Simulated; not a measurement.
# In4N4, PBE: a self-consistent calculation at fixed positions

Program: an electronic-structure code (development build), plane waves with its own PAW datasets. The cell is a known structure type with other elements put in, at an estimated volume, with no exact symmetry. It was generated, and needn't be a real material.

## Input

Lengths are in Å, energies in eV and positions fractional. Keys for the starting density, mixing and convergence are left out.

```yaml
crystal:
  lattice:
    - [5.1394345, 2.9693905, 0.01273661]
    - [-1.70940229, 2.96290742, -0.00543816]
    - [0.01464281, -0.00166468, 5.51472835]
  atoms:
    - { symbol: In, position: [0.161733, 0.507322, 0.993273] }
    - { symbol: In, position: [0.666422, 0.999303, 0.990195] }
    - { symbol: In, position: [0.340561, 0.007164, 0.508281] }
    - { symbol: In, position: [0.825133, 0.521403, 0.508154] }
    - { symbol: "N", position: [0.174494, 0.505844, 0.391915] }
    - { symbol: "N", position: [0.66176, 0.991199, 0.373882] }
    - { symbol: "N", position: [0.322136, 0.004367, 0.882526] }
    - { symbol: "N", position: [0.842418, 0.500019, 0.887717] }
kpoints:
  mp_grid: { grid: [3, 5, 3], shift: [0.0, 0.5, 0.5] }
magnetization:
  spin_polarized: false
scf:
  occupations: { method: fermi_dirac }
  lower_state_search: "off"
hamiltonian:
  pseudopotentials: { kind: paw }
  xc: pbe
basis:
  ecutwfc: 420
```

## Result

- Free energy: -23925.0513 eV per cell, -2990.6314 eV per atom (its zero depends on the PAW datasets)
- Energy extrapolated to zero smearing: -23925.0512 eV per cell
- Valence electrons: 72
- k-points at the start of the run: 23
- Spin: not polarised

Electrons near each atom are the smooth valence density's integral over a sphere (radii in Å: In 1.40, N 1.02). The spheres may overlap, only waves up to 11 Å⁻¹ are summed, and the values aren't ionic charges.

| Atom | Electrons |
|---|---|
| In 1 | 12.06 |
| In 2 | 11.93 |
| In 3 | 12.07 |
| In 4 | 11.92 |
| N 5 | 4.93 |
| N 6 | 4.99 |
| N 7 | 5.02 |
| N 8 | 5.04 |

Long-wave Fourier components of the smooth valence density, as the integral over the cell of the density times exp(-iG·r), in electrons:

| h k l | d, Å | Re | Im |
|---|---|---|---|
| 1 0 0 | 5.936 | -0.45 | 0.17 |
| 0 0 1 | 5.515 | 0.05 | 2.08 |
| 1 0 1 | 4.049 | 1.73 | 0.48 |
| 1 0 -1 | 4.031 | 1.17 | -0.53 |
| 0 1 0 | 3.421 | 0.07 | 1.41 |
| 2 0 0 | 2.968 | -21.8 | -0.33 |
| 1 1 0 | 2.965 | -23.1 | 0.71 |
| 1 -1 0 | 2.963 | -21.0 | -0.87 |
| 0 1 -1 | 2.911 | -0.11 | -0.53 |
| 0 1 1 | 2.903 | 0.35 | -0.62 |
| 0 0 2 | 2.757 | 29.3 | 13.0 |
| 2 0 1 | 2.618 | -6.60 | -16.0 |
| 1 -1 1 | 2.615 | 5.68 | 14.6 |
| 1 1 -1 | 2.612 | -6.12 | 15.2 |

This state isn't known to be the ground state.
